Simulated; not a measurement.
# K2Sb2O6, PBE: a self-consistent calculation at fixed positions

Program: an electronic-structure code (development build), plane waves with its own PAW datasets. The cell matches entry 1010566 of the Crystallography Open Database, at 1.044 times its volume per atom.

## Input

Lengths are in Å, energies in eV and positions fractional. Keys for the starting density, mixing and convergence are left out.

```yaml
crystal:
  lattice:
    - [2.139104, -4.999327, 0.0]
    - [2.139104, -2.042024, -4.563272]
    - [4.772455, 4.999327, 0.0]
  atoms:
    - { symbol: K, position: [0.712, 0.644, 0.068] }
    - { symbol: K, position: [0.288, 0.356, 0.932] }
    - { symbol: Sb, position: [0.322, 0.839, 0.483] }
    - { symbol: Sb, position: [0.678, 0.161, 0.517] }
    - { symbol: O, position: [0.75, 0.77, 0.66] }
    - { symbol: O, position: [0.14, 0.09, 0.66] }
    - { symbol: O, position: [0.43, 0.48, 0.66] }
    - { symbol: O, position: [0.25, 0.23, 0.34] }
    - { symbol: O, position: [0.86, 0.91, 0.34] }
    - { symbol: O, position: [0.57, 0.52, 0.34] }
kpoints:
  mp_grid: { grid: [4, 4, 3], shift: [0.0, 0.0, 0.5] }
magnetization:
  spin_polarized: false
scf:
  occupations: { method: gaussian, width: 0.2609 }
  lower_state_search: "off"
hamiltonian:
  pseudopotentials: { kind: paw }
  xc: pbe
basis:
  ecutwfc: 420
```

## Result

- Free energy: -19448.0284 eV per cell, -1944.8028 eV per atom (its zero depends on the PAW datasets)
- Energy extrapolated to zero smearing: -19448.0284 eV per cell
- Valence electrons: 84
- k-points at the start of the run: 26
- Spin: not polarised

Electrons near each atom are the smooth valence density's integral over a sphere (radii in Å: K 1.40, Sb 1.40, O 0.95). The spheres may overlap, only waves up to 11 Å⁻¹ are summed, and the values aren't ionic charges.

| Atom | Electrons |
|---|---|
| K 1 | 7.92 |
| K 2 | 7.92 |
| Sb 3 | 13.64 |
| Sb 4 | 13.64 |
| O 5 | 5.69 |
| O 6 | 5.69 |
| O 7 | 5.69 |
| O 8 | 5.69 |
| O 9 | 5.69 |
| O 10 | 5.69 |

Long-wave Fourier components of the smooth valence density, as its integral over the cell times exp(-iG·r), in electrons:

| h k l | d, Å | Re | Im |
|---|---|---|---|
| 0 0 1 | 6.157 | -29.9 | 0.00 |
| 0 1 0 | 4.563 | 3.24 | 0.00 |
| 1 0 -1 | 4.563 | 3.24 | 0.00 |
| 1 1 0 | 4.563 | 3.24 | 0.00 |
| 0 1 1 | 4.195 | -15.3 | 0.00 |
| 1 1 -1 | 4.195 | -15.3 | 0.00 |
| 1 0 0 | 4.195 | -15.3 | 0.00 |
| 0 1 -1 | 3.297 | -18.4 | 0.00 |
| 1 0 -2 | 3.297 | -18.4 | 0.00 |
| 1 1 1 | 3.297 | -18.4 | 0.00 |
| 0 0 2 | 3.079 | 12.3 | 0.00 |
| 0 1 2 | 2.907 | 10.2 | 0.00 |
| 1 1 -2 | 2.907 | 10.2 | 0.00 |
| 1 0 1 | 2.907 | 10.2 | 0.00 |

This state isn't known to be the ground state.
